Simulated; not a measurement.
# Ge, a composed functional: a self-consistent calculation at fixed positions

Program: an electronic-structure code (development build), plane waves with its own PAW datasets. The system is an isolated atom, molecule or cluster in a periodic box.

## Input

Lengths are in Å, energies in eV and positions fractional. Keys for the starting density, mixing and convergence are left out.

```yaml
crystal:
  lattice:
    - [10.102137, 0.0, 0.0]
    - [0.0, 9.65019, 0.0]
    - [0.0, 0.0, 8.820525]
  atoms:
    - { symbol: Ge, position: [0.128487, 0.029523, 0.137213] }
kpoints:
  mp_grid: { grid: [1, 1, 1], shift: [0.0, 0.0, 0.0] }
magnetization:
  spin_polarized: false
scf:
  occupations: { method: gaussian, width: 0.0112 }
  lower_state_search: "off"
hamiltonian:
  pseudopotentials: { kind: paw }
  xc: { exchange: slater, correlation: none }
basis:
  ecutwfc: 420
```

## Result

- Free energy: -4132.8992 eV per cell, -4132.8992 eV per atom (its zero depends on the PAW datasets)
- Energy extrapolated to zero smearing: -4132.8905 eV per cell
- Valence electrons: 14
- k-points at the start of the run: 1
- Spin: not polarised

Electrons near each atom are the smooth valence density's integral over a sphere (radii in Å: Ge 1.40). The spheres may overlap, only waves up to 11 Å⁻¹ are summed, and the values aren't ionic charges.

| Atom | Electrons |
|---|---|
| Ge 1 | 12.27 |

Long-wave Fourier components of the smooth valence density, as its integral over the cell times exp(-iG·r), in electrons:

| h k l | d, Å | Re | Im |
|---|---|---|---|
| 1 0 0 | 10.102 | 9.23 | -9.64 |
| 0 1 0 | 9.650 | 13.1 | -2.45 |
| 0 0 1 | 8.820 | 8.57 | -9.99 |
| 1 1 0 | 6.978 | 6.95 | -10.7 |
| 1 -1 0 | 6.978 | 10.3 | -7.41 |
| 1 0 1 | 6.644 | -1.24 | -12.6 |
| 1 0 -1 | 6.644 | 12.6 | 0.69 |
| 0 1 1 | 6.511 | 6.28 | -10.9 |
| 0 1 -1 | 6.511 | 9.80 | 7.87 |
| 1 1 1 | 5.473 | -3.39 | -11.6 |
| 1 1 -1 | 5.473 | 12.0 | -1.57 |
| 1 -1 1 | 5.473 | 1.05 | -12.0 |
| 1 -1 -1 | 5.473 | 11.7 | 2.88 |
| 2 0 0 | 5.051 | -0.52 | -11.8 |

This state isn't known to be the ground state.
